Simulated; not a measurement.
# Ti2Ge2Gd2, PBE +U: a self-consistent calculation at fixed positions

Program: an electronic-structure code (development build), plane waves with its own PAW datasets. The cell matches entry 1522057 of the Crystallography Open Database, at 0.985 times its volume per atom.

## Input

Lengths are in Å, energies in eV and positions fractional. Keys for the starting density, mixing and convergence are left out.

```yaml
crystal:
  lattice:
    - [4.04914122, 0.0, 0.0]
    - [0.0, 4.04914122, 0.0]
    - [0.0, 0.0, 7.68729809]
  atoms:
    - { symbol: Ti, position: [0.75, 0.25, 0.0], spin: 1.0 }
    - { symbol: Ti, position: [0.25, 0.75, 0.0], spin: 1.0 }
    - { symbol: Ge, position: [0.25, 0.25, 0.237] }
    - { symbol: Ge, position: [0.75, 0.75, 0.763] }
    - { symbol: Gd, position: [0.25, 0.25, 0.652], spin: 7.0 }
    - { symbol: Gd, position: [0.75, 0.75, 0.348], spin: 7.0 }
kpoints:
  mp_grid: { grid: [5, 5, 3], shift: [0.0, 0.0, 0.5] }
magnetization:
  spin_polarized: true
scf:
  occupations: { method: cold, width: 0.0224 }
hamiltonian:
  pseudopotentials: { kind: paw }
  xc: pbe
  hubbard:
    projectors: all-electron-ortho-atomic
    sites:
      - { species: Gd, l: f, u_eff: 4.52 }
      - { species: Ti, l: d, u_eff: 3.43 }
basis:
  ecutwfc: 420
```

## Result

- Free energy: -32251.5273 eV per cell, -5375.2545 eV per atom (its zero depends on the PAW datasets)
- Energy extrapolated to zero smearing: -32251.5272 eV per cell
- Valence electrons: 88
- k-points at the start of the run: 12
- Spin: collinear
- Total spin moment of the cell: about 19.3 μB

Electrons near each atom are the smooth valence density's integral over a sphere (radii in Å: Ti 1.40, Ge 1.40, Gd 1.40). The spheres may overlap, only waves up to 11 Å⁻¹ are summed, and the values aren't ionic charges. The spin moments are the program's own, from other spheres that don't overlap.

| Atom | Electrons | Spin moment, μB |
|---|---|---|
| Ti 1 | 10.88 | 1.43 |
| Ti 2 | 10.88 | 1.43 |
| Ge 3 | 13.22 | -0.11 |
| Ge 4 | 13.22 | -0.11 |
| Gd 5 | 15.75 | 7.28 |
| Gd 6 | 15.75 | 7.28 |

Long-wave Fourier components of the smooth valence density, as its integral over the cell times exp(-iG·r), in electrons:

| h k l | d, Å | Re | Im |
|---|---|---|---|
| 0 0 1 | 7.687 | 5.28 | 0.00 |
| 0 0 2 | 3.844 | -13.0 | 0.00 |
| 0 1 1 | 3.583 | -1.90 | 0.00 |
| 0 1 -1 | 3.583 | 1.90 | 0.00 |
| 1 0 1 | 3.583 | -1.90 | 0.00 |
| 1 0 -1 | 3.583 | 1.90 | 0.00 |
| 1 1 0 | 2.863 | -24.7 | 0.00 |
| 1 -1 0 | 2.863 | 24.7 | 0.00 |
| 0 1 2 | 2.788 | -21.3 | 0.00 |
| 0 1 -2 | 2.788 | 21.3 | 0.00 |
| 1 0 2 | 2.788 | -21.3 | 0.00 |
| 1 0 -2 | 2.788 | 21.3 | 0.00 |
| 1 1 1 | 2.683 | 22.6 | 0.00 |
| 1 1 -1 | 2.683 | 22.6 | 0.00 |

This state isn't known to be the ground state.
